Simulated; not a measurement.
# Ga4YDy, r2SCAN +U: a self-consistent calculation at fixed positions

Program: an electronic-structure code (development build), plane waves with its own PAW datasets. The cell is a known structure type with other elements put in, at an estimated volume. It was generated, and needn't be a real material.

## Input

Lengths are in Å, energies in eV and positions fractional. Keys for the starting density, mixing and convergence are left out.

```yaml
crystal:
  lattice:
    - [4.485039, 0.0, 0.0]
    - [-2.24252, 3.88416, 0.0]
    - [0.0, 0.0, 7.139408]
  symmetry: { detect: false, time_reversal: true }
  atoms:
    - { symbol: Ga, position: [0.6667, 0.3333, 0.22249] }
    - { symbol: Ga, position: [0.6666, 0.3333, 0.77751] }
    - { symbol: Ga, position: [0.3333, 0.6667, 0.30839] }
    - { symbol: Ga, position: [0.3334, 0.6667, 0.69161] }
    - { symbol: "Y", position: [0.0, 0.0, 0.0] }
    - { symbol: Dy, position: [0.0, 0.0, 0.5] }
kpoints:
  mp_grid: { grid: [5, 5, 3], shift: [0.0, 0.0, 0.5] }
magnetization:
  spin_polarized: false
scf:
  occupations: { method: fermi_dirac }
hamiltonian:
  pseudopotentials: { kind: paw }
  xc: r2scan
  hubbard: { projectors: atomic, sites: [{ species: Dy, l: f, u_eff: 4.04 }] }
basis:
  ecutwfc: 500
```

## Result

- Free energy: -29636.9479 eV per cell, -4939.4913 eV per atom (its zero depends on the PAW datasets)
- Energy extrapolated to zero smearing: -29636.8887 eV per cell
- Valence electrons: 83
- k-points at the start of the run: 38
- Spin: not polarised

Electrons near each atom are the smooth valence density's integral over a sphere (radii in Å: Ga 1.40, Y 1.40, Dy 1.40). The spheres may overlap, only waves up to 11 Å⁻¹ are summed, and the values aren't ionic charges.

| Atom | Electrons |
|---|---|
| Ga 1 | 12.15 |
| Ga 2 | 12.15 |
| Ga 3 | 12.16 |
| Ga 4 | 12.16 |
| Y 5 | 8.82 |
| Dy 6 | 18.01 |

Eigenvalues of the Hubbard occupation matrices (for one spin):

- Dy 6 4f: 0.00 0.00 0.93 0.98 0.99 0.99 0.99

Long-wave Fourier components of the smooth valence density, as its integral over the cell times exp(-iG·r), in electrons:

| h k l | d, Å | Re | Im |
|---|---|---|---|
| 0 0 1 | 7.139 | -13.3 | 0.00 |
| 0 1 0 | 3.884 | 0.96 | -0.05 |
| 1 -1 0 | 3.884 | 0.95 | -0.04 |
| 1 0 0 | 3.884 | 0.95 | 0.04 |
| 0 0 2 | 3.570 | -13.1 | 0.00 |
| 0 1 1 | 3.412 | -6.06 | -8.98 |
| 0 1 -1 | 3.412 | -6.06 | -8.98 |
| 1 -1 1 | 3.412 | -6.05 | -8.97 |
| 1 -1 -1 | 3.412 | -6.05 | -8.99 |
| 1 0 1 | 3.412 | -6.05 | 8.97 |
| 1 0 -1 | 3.412 | -6.05 | 8.99 |
| 0 1 2 | 2.628 | 30.0 | 2.87 |
| 0 1 -2 | 2.628 | 30.0 | 2.87 |
| 1 -1 2 | 2.628 | 30.0 | 2.87 |

A later search on this cell and these settings reached a state 2.2 meV per atom lower, so the state above isn't the ground state.
